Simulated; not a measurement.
# Ir4As8, PBE: a self-consistent calculation at fixed positions

Program: an electronic-structure code (development build), plane waves with its own PAW datasets. The cell matches entry 9009907 of the Crystallography Open Database, at 0.975 times its volume per atom.

## Input

Lengths are in Å, energies in eV and positions fractional. Keys for the starting density, mixing and convergence are left out.

```yaml
crystal:
  lattice:
    - [6.004142, 0.0, 0.0]
    - [0.0, 6.020801, 0.0]
    - [-2.405534, 0.0, 5.613355]
  atoms:
    - { symbol: Ir, position: [0.282, 0.0, 0.293] }
    - { symbol: Ir, position: [0.718, 0.5, 0.207] }
    - { symbol: Ir, position: [0.718, 0.0, 0.707] }
    - { symbol: Ir, position: [0.282, 0.5, 0.793] }
    - { symbol: As, position: [0.338, 0.366, 0.182] }
    - { symbol: As, position: [0.662, 0.866, 0.318] }
    - { symbol: As, position: [0.662, 0.634, 0.818] }
    - { symbol: As, position: [0.338, 0.134, 0.682] }
    - { symbol: As, position: [0.151, 0.625, 0.37] }
    - { symbol: As, position: [0.849, 0.125, 0.13] }
    - { symbol: As, position: [0.849, 0.375, 0.63] }
    - { symbol: As, position: [0.151, 0.875, 0.87] }
kpoints:
  mp_grid: { grid: [3, 3, 3], shift: [0.5, 0.0, 0.5] }
magnetization:
  spin_polarized: false
scf:
  occupations: { method: fermi_dirac }
  lower_state_search: "off"
hamiltonian:
  pseudopotentials: { kind: paw }
  xc: pbe
basis:
  ecutwfc: 420
```

## Result

- Free energy: -86595.2853 eV per cell, -7216.2738 eV per atom (its zero depends on the PAW datasets)
- Energy extrapolated to zero smearing: -86595.2848 eV per cell
- Valence electrons: 188
- k-points at the start of the run: 10
- Spin: not polarised

Electrons near each atom are the smooth valence density's integral over a sphere (radii in Å: Ir 1.40, As 1.40). The spheres may overlap, only waves up to 11 Å⁻¹ are summed, and the values aren't ionic charges.

| Atom | Electrons |
|---|---|
| Ir 1 | 16.41 |
| Ir 2 | 16.41 |
| Ir 3 | 16.41 |
| Ir 4 | 16.41 |
| As 5 | 14.56 |
| As 6 | 14.56 |
| As 7 | 14.56 |
| As 8 | 14.56 |
| As 9 | 14.30 |
| As 10 | 14.30 |
| As 11 | 14.30 |
| As 12 | 14.30 |

Long-wave Fourier components of the smooth valence density, as its integral over the cell times exp(-iG·r), in electrons:

| h k l | d, Å | Re | Im |
|---|---|---|---|
| 1 0 0 | 5.519 | -8.47 | 0.00 |
| 0 1 1 | 4.106 | -3.60 | 0.00 |
| 0 1 -1 | 4.106 | -3.60 | 0.00 |
| 1 1 0 | 4.068 | -2.79 | 0.00 |
| 1 -1 0 | 4.068 | 2.79 | 0.00 |
| 1 1 -1 | 3.871 | 25.2 | 0.00 |
| 1 -1 -1 | 3.871 | 25.2 | 0.00 |
| 1 0 -2 | 3.030 | -7.71 | 0.00 |
| 0 2 0 | 3.010 | 35.4 | 0.00 |
| 1 1 1 | 2.916 | 19.1 | 0.00 |
| 1 -1 1 | 2.916 | 19.1 | 0.00 |
| 0 0 2 | 2.807 | -59.6 | 0.00 |
| 2 0 0 | 2.759 | -62.9 | 0.00 |
| 1 1 -2 | 2.707 | 18.5 | 0.00 |

This state isn't known to be the ground state.
